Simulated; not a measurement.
# Yb2Cs2Se6Zn2, r2SCAN: a self-consistent calculation at fixed positions

Program: an electronic-structure code (development build), plane waves with its own PAW datasets. The cell is strained, with displaced atoms. It was generated, and needn't be a real material.

## Input

Lengths are in Å, energies in eV and positions fractional. Keys for the starting density, mixing and convergence are left out.

```yaml
crystal:
  lattice:
    - [4.176481, 0.024619, 0.033097]
    - [2.040674, -7.656529, -0.100607]
    - [-0.087552, -0.160402, -11.061976]
  atoms:
    - { symbol: Yb, position: [0.989759, 0.010614, 0.002461] }
    - { symbol: Yb, position: [0.968668, 0.996363, 0.488899] }
    - { symbol: Cs, position: [0.715968, 0.526142, 0.757784] }
    - { symbol: Cs, position: [0.271096, 0.485703, 0.248406] }
    - { symbol: Se, position: [0.385861, 0.236597, 0.928261] }
    - { symbol: Se, position: [0.595472, 0.763018, 0.447316] }
    - { symbol: Se, position: [0.590822, 0.766646, 0.072511] }
    - { symbol: Se, position: [0.377382, 0.242022, 0.544487] }
    - { symbol: Se, position: [0.066524, 0.87085, 0.741065] }
    - { symbol: Se, position: [0.956141, 0.078714, 0.248894] }
    - { symbol: Zn, position: [0.445789, 0.079818, 0.750196] }
    - { symbol: Zn, position: [0.559695, 0.916674, 0.259166] }
kpoints:
  mp_grid: { grid: [5, 3, 2], shift: [0.0, 0.0, 0.0] }
magnetization:
  spin_polarized: false
scf:
  occupations: { method: fermi_dirac }
  lower_state_search: standard
hamiltonian:
  pseudopotentials: { kind: paw }
  xc: r2scan
basis:
  ecutwfc: 500
```

## Result

- Free energy: -78520.9741 eV per cell, -6543.4145 eV per atom (its zero depends on the PAW datasets)
- Energy extrapolated to zero smearing: -78520.7721 eV per cell
- Valence electrons: 186
- k-points at the start of the run: 16
- Spin: not polarised

Electrons near each atom are the smooth valence density's integral over a sphere (radii in Å: Yb 1.40, Cs 1.40, Se 1.40, Zn 1.40). The spheres may overlap, only waves up to 11 Å⁻¹ are summed, and the values aren't ionic charges.

| Atom | Electrons |
|---|---|
| Yb 1 | 21.94 |
| Yb 2 | 22.00 |
| Cs 3 | 6.69 |
| Cs 4 | 6.69 |
| Se 5 | 15.18 |
| Se 6 | 15.14 |
| Se 7 | 15.13 |
| Se 8 | 15.04 |
| Se 9 | 15.08 |
| Se 10 | 15.29 |
| Zn 11 | 11.26 |
| Zn 12 | 11.52 |

Long-wave Fourier components of the smooth valence density, as its integral over the cell times exp(-iG·r), in electrons:

| h k l | d, Å | Re | Im |
|---|---|---|---|
| 0 0 1 | 11.057 | -2.59 | -2.78 |
| 0 1 0 | 7.666 | 77.6 | 3.53 |
| 0 1 1 | 6.389 | 12.2 | -7.37 |
| 0 1 -1 | 6.214 | -13.7 | 2.16 |
| 0 0 2 | 5.529 | 20.7 | 3.30 |
| 0 1 2 | 4.548 | 20.4 | -4.03 |
| 0 1 -2 | 4.422 | 8.13 | -7.24 |
| 1 0 0 | 4.041 | 1.53 | 0.27 |
| 1 1 0 | 4.017 | 8.40 | 4.02 |
| 0 2 0 | 3.833 | 11.8 | 1.31 |
| 1 0 -1 | 3.824 | -17.3 | -0.55 |
| 1 1 -1 | 3.784 | 16.5 | -1.75 |
| 1 0 1 | 3.768 | 18.6 | -3.02 |
| 1 1 1 | 3.767 | -13.4 | -6.98 |

This state isn't known to be the ground state.
